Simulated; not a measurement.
# N3O6CdRb, r2SCAN: a self-consistent calculation at fixed positions

Program: an electronic-structure code (development build), plane waves with its own PAW datasets. The cell is a known structure type with other elements put in, at an estimated volume. It was generated, and needn't be a real material.

## Input

Lengths are in Å, energies in eV and positions fractional. Keys for the starting density, mixing and convergence are left out.

```yaml
crystal:
  lattice:
    - [3.852978, 2.224515, 3.129034]
    - [-3.852978, 2.224515, 3.129034]
    - [0.0, -4.449039, 3.129034]
  atoms:
    - { symbol: "N", position: [0.0395, 0.0897, 0.4851] }
    - { symbol: "N", position: [0.4851, 0.0395, 0.0897] }
    - { symbol: "N", position: [0.0897, 0.4851, 0.0395] }
    - { symbol: O, position: [0.8699, 0.0041, 0.6095] }
    - { symbol: O, position: [0.6095, 0.8699, 0.0041] }
    - { symbol: O, position: [0.0041, 0.6095, 0.8699] }
    - { symbol: Cd, position: [0.0194, 0.0193, 0.0194] }
    - { symbol: O, position: [0.2497, 0.0769, 0.5715] }
    - { symbol: O, position: [0.5715, 0.2497, 0.0769] }
    - { symbol: O, position: [0.0769, 0.5715, 0.2497] }
    - { symbol: Rb, position: [0.5553, 0.5552, 0.5553] }
kpoints:
  mp_grid: { grid: [4, 4, 4], shift: [0.0, 0.0, 0.0] }
magnetization:
  spin_polarized: false
scf:
  occupations: { method: fermi_dirac, width: 0.0691 }
  lower_state_search: "off"
hamiltonian:
  pseudopotentials: { kind: paw }
  xc: r2scan
basis:
  ecutwfc: 500
```

## Result

- Free energy: -16103.3254 eV per cell, -1463.9387 eV per atom (its zero depends on the PAW datasets)
- Energy extrapolated to zero smearing: -16103.3254 eV per cell
- Valence electrons: 80
- k-points at the start of the run: 36
- Spin: not polarised

Electrons near each atom are the smooth valence density's integral over a sphere (radii in Å: N 1.02, O 0.95, Cd 1.40, Rb 1.40). The spheres may overlap, only waves up to 11 Å⁻¹ are summed, and the values aren't ionic charges.

| Atom | Electrons |
|---|---|
| N 1 | 6.13 |
| N 2 | 6.13 |
| N 3 | 6.13 |
| O 4 | 6.02 |
| O 5 | 6.02 |
| O 6 | 6.02 |
| Cd 7 | 18.51 |
| O 8 | 5.99 |
| O 9 | 5.99 |
| O 10 | 5.99 |
| Rb 11 | 7.44 |

Long-wave Fourier components of the smooth valence density, as the integral over the cell of the density times exp(-iG·r), in electrons:

| h k l | d, Å | Re | Im |
|---|---|---|---|
| 0 0 1 | 5.439 | 19.2 | -1.90 |
| 0 1 0 | 5.439 | 19.2 | -1.89 |
| 1 0 0 | 5.439 | 19.2 | -1.90 |
| 0 1 -1 | 3.853 | 12.3 | -0.91 |
| 1 0 -1 | 3.853 | 12.3 | 0.92 |
| 1 -1 0 | 3.853 | 12.3 | -0.94 |
| 0 1 1 | 3.839 | 6.24 | 2.56 |
| 1 0 1 | 3.839 | 6.24 | 2.55 |
| 1 1 0 | 3.839 | 6.24 | 2.56 |
| 1 -1 1 | 3.144 | -6.86 | 7.28 |
| 1 -1 -1 | 3.144 | -6.86 | -7.29 |
| 1 1 -1 | 3.144 | -6.86 | 7.29 |
| 1 1 1 | 3.129 | 0.76 | 11.6 |
| 0 0 2 | 2.720 | 26.7 | -15.3 |

This state isn't known to be the ground state.
